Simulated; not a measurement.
# Ni2LiSn, PBE: a self-consistent calculation at fixed positions

Program: an electronic-structure code (development build), plane waves with its own PAW datasets. The cell is strained, with displaced atoms. It was generated, and needn't be a real material.

## Input

Lengths are in Å, energies in eV and positions fractional. Keys for the starting density, mixing and convergence are left out.

```yaml
crystal:
  lattice:
    - [0.10879, 3.045685, 2.994605]
    - [3.017927, 0.099316, 3.004079]
    - [3.031869, 3.069101, 0.085373]
  atoms:
    - { symbol: Ni, position: [0.244899, 0.257792, 0.246138] }
    - { symbol: Ni, position: [0.763416, 0.760036, 0.74184] }
    - { symbol: Li, position: [0.502411, 0.506459, 0.496883] }
    - { symbol: Sn, position: [0.999728, 0.000285, 0.012821] }
kpoints:
  mp_grid: { grid: [5, 5, 5], shift: [0.5, 0.5, 0.0] }
magnetization:
  spin_polarized: false
scf:
  occupations: { method: fermi_dirac }
  lower_state_search: "off"
hamiltonian:
  pseudopotentials: { kind: paw }
  xc: pbe
basis:
  ecutwfc: 420
```

## Result

- Free energy: -17909.3521 eV per cell, -4477.3380 eV per atom (its zero depends on the PAW datasets)
- Energy extrapolated to zero smearing: -17909.3084 eV per cell
- Valence electrons: 53
- k-points at the start of the run: 63
- Spin: not polarised

Electrons near each atom are the smooth valence density's integral over a sphere (radii in Å: Ni 1.38, Li 1.40, Sn 1.40). The spheres may overlap, only waves up to 11 Å⁻¹ are summed, and the values aren't ionic charges.

| Atom | Electrons |
|---|---|
| Ni 1 | 17.72 |
| Ni 2 | 17.73 |
| Li 3 | 3.30 |
| Sn 4 | 12.68 |

Long-wave Fourier components of the smooth valence density, as its integral over the cell times exp(-iG·r), in electrons:

| h k l | d, Å | Re | Im |
|---|---|---|---|
| 1 1 1 | 3.552 | 5.66 | -0.61 |
| 0 0 1 | 3.418 | 6.57 | -0.78 |
| 0 1 0 | 3.399 | 7.16 | 0.06 |
| 1 0 0 | 3.383 | 8.61 | 0.00 |
| 1 0 1 | 3.005 | -17.2 | -0.96 |
| 0 1 1 | 2.967 | -17.2 | -0.22 |
| 1 1 0 | 2.955 | -17.0 | 2.12 |
| 1 1 2 | 2.156 | 29.4 | -1.09 |
| 2 1 1 | 2.133 | 29.1 | -2.07 |
| 1 2 1 | 2.127 | 29.0 | -2.79 |
| 0 1 -1 | 2.082 | 28.5 | -1.69 |
| 1 -1 0 | 2.070 | 28.5 | 0.70 |
| 1 0 -1 | 2.062 | 28.3 | -0.98 |
| 2 1 2 | 1.846 | 5.04 | -0.76 |

This state isn't known to be the ground state.
